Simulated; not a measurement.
# Ru2O4, RPBE: a self-consistent calculation at fixed positions

Program: an electronic-structure code (development build), plane waves with its own PAW datasets. The cell matches entry 1548818 of the Crystallography Open Database, at 0.988 times its volume per atom.

## Input

Lengths are in Å, energies in eV and positions fractional. Keys for the starting density, mixing and convergence are left out.

```yaml
crystal:
  lattice:
    - [4.47377097, 0.0, 0.0]
    - [0.0, 4.47377097, 0.0]
    - [0.0, 0.0, 3.09406196]
  atoms:
    - { symbol: Ru, position: [0.0, 0.0, 0.0], spin: 2, spin_axis: [-0.07326, -0.8471, -0.52636] }
    - { symbol: Ru, position: [0.5, 0.5, 0.5], spin: 2, spin_axis: [0.32914, 0.55204, -0.76611] }
    - { symbol: O, position: [0.3058, 0.3058, 0.0] }
    - { symbol: O, position: [0.1942, 0.8058, 0.5] }
    - { symbol: O, position: [0.6942, 0.6942, 0.0] }
    - { symbol: O, position: [0.8058, 0.1942, 0.5] }
kpoints:
  mp_grid: { grid: [4, 4, 6], shift: [0.5, 0.5, 0.0] }
magnetization:
  noncollinear: true
  spin_orbit: false
scf:
  occupations: { method: cold, width: 0.0546 }
hamiltonian:
  pseudopotentials: { kind: paw }
  xc: rpbe
basis:
  ecutwfc: 420
```

## Result

- Free energy: -14044.6851 eV per cell, -2340.7808 eV per atom (its zero depends on the PAW datasets)
- Energy extrapolated to zero smearing: -14044.6848 eV per cell
- Valence electrons: 56
- k-points at the start of the run: 12
- Spin: spinor wavefunctions
- Total spin moment of the cell: about (0.1, -0.1, -0.2) μB

Electrons near each atom are the smooth valence density's integral over a sphere (radii in Å: Ru 1.40, O 0.95). The spheres may overlap, only waves up to 11 Å⁻¹ are summed, and the values aren't ionic charges. The spin moments are the program's own, under a smooth weight round each atom that overlaps its neighbours', so an atom can show some of a neighbour's spin and they needn't add up to the total.

| Atom | Electrons | Spin moment (x, y, z), μB |
|---|---|---|
| Ru 1 | 15.93 | 0.01, -0.02, -0.07 |
| Ru 2 | 15.93 | 0.01, -0.02, -0.07 |
| O 3 | 5.76 | 0.01, -0.01, -0.03 |
| O 4 | 5.76 | 0.01, -0.01, -0.03 |
| O 5 | 5.76 | 0.01, -0.01, -0.03 |
| O 6 | 5.76 | 0.01, -0.01, -0.03 |

Long-wave Fourier components of the smooth valence density, as its integral over the cell times exp(-iG·r), in electrons:

| h k l | d, Å | Re | Im |
|---|---|---|---|
| 1 1 0 | 3.163 | 22.0 | 0.00 |
| 1 -1 0 | 3.163 | 22.0 | 0.00 |
| 0 1 1 | 2.545 | 10.8 | 0.00 |
| 0 1 -1 | 2.545 | 10.8 | 0.00 |
| 1 0 1 | 2.545 | 10.8 | 0.00 |
| 1 0 -1 | 2.545 | 10.8 | 0.00 |
| 0 2 0 | 2.237 | 3.27 | 0.00 |
| 2 0 0 | 2.237 | 3.27 | 0.00 |
| 1 1 1 | 2.212 | -11.9 | 0.00 |
| 1 1 -1 | 2.212 | -11.9 | 0.00 |
| 1 -1 1 | 2.212 | 11.9 | 0.00 |
| 1 -1 -1 | 2.212 | 11.9 | 0.00 |
| 1 2 0 | 2.001 | 7.37 | 0.00 |
| 1 -2 0 | 2.001 | -7.37 | 0.00 |

This state isn't known to be the ground state.
